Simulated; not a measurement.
# In4Se4, HSE06: a self-consistent calculation at fixed positions

Program: an electronic-structure code (development build), plane waves with its own PAW datasets. The cell is a known structure type with other elements put in, at an estimated volume. It was generated, and needn't be a real material.

## Input

Lengths are in Å, energies in eV and positions fractional. Keys for the starting density, mixing and convergence are left out.

```yaml
crystal:
  lattice:
    - [4.593984, 0.0, 0.0]
    - [0.0, 11.006119, 0.0]
    - [0.0, 0.0, 4.074808]
  atoms:
    - { symbol: In, position: [0.125, 0.121, 0.25] }
    - { symbol: In, position: [0.875, 0.879, 0.75] }
    - { symbol: In, position: [0.625, 0.379, 0.75] }
    - { symbol: In, position: [0.375, 0.621, 0.25] }
    - { symbol: Se, position: [0.505, 0.855, 0.25] }
    - { symbol: Se, position: [0.495, 0.145, 0.75] }
    - { symbol: Se, position: [0.005, 0.645, 0.75] }
    - { symbol: Se, position: [0.995, 0.355, 0.25] }
kpoints:
  mp_grid: { grid: [2, 1, 3], shift: [0, 0, 0] }
magnetization:
  spin_polarized: false
scf:
  occupations: { method: fermi_dirac, width: 0.0407 }
hamiltonian:
  pseudopotentials: { kind: paw }
  xc: hse06
basis:
  ecutwfc: 420
```

## Result

The hybrid ran on the mesh above. Its free energy and density were then corrected to a 4×2×5 mesh, by adding the change that a PBE run showed between the two meshes.

- Free energy: -44291.2493 eV per cell, -5536.4062 eV per atom (its zero depends on the PAW datasets)
- Valence electrons: 116
- k-points at the start of the run: 4
- Spin: not polarised

Electrons near each atom are the smooth valence density's integral over a sphere (radii in Å: In 1.40, Se 1.40). The spheres may overlap, only waves up to 11 Å⁻¹ are summed, and the values aren't ionic charges.

| Atom | Electrons |
|---|---|
| In 1 | 11.35 |
| In 2 | 11.35 |
| In 3 | 11.35 |
| In 4 | 11.35 |
| Se 5 | 15.06 |
| Se 6 | 15.06 |
| Se 7 | 15.06 |
| Se 8 | 15.06 |

Long-wave Fourier components of the smooth valence density, as its integral over the cell times exp(-iG·r), in electrons:

| h k l | d, Å | Re | Im |
|---|---|---|---|
| 0 2 0 | 5.503 | -11.8 | 0.00 |
| 1 1 0 | 4.239 | -12.2 | 0.00 |
| 1 -1 0 | 4.239 | -12.2 | 0.00 |
| 1 2 0 | 3.527 | -25.5 | 0.00 |
| 1 -2 0 | 3.527 | 25.5 | 0.00 |
| 0 2 1 | 3.275 | 12.4 | 0.00 |
| 0 2 -1 | 3.275 | -12.4 | 0.00 |
| 1 0 1 | 3.048 | -20.1 | 0.00 |
| 1 0 -1 | 3.048 | 20.1 | 0.00 |
| 1 1 1 | 2.938 | -48.4 | 0.00 |
| 1 1 -1 | 2.938 | 48.4 | 0.00 |
| 1 -1 1 | 2.938 | 48.4 | 0.00 |
| 1 -1 -1 | 2.938 | -48.4 | 0.00 |
| 1 3 0 | 2.867 | 25.6 | 0.00 |

This state isn't known to be the ground state.
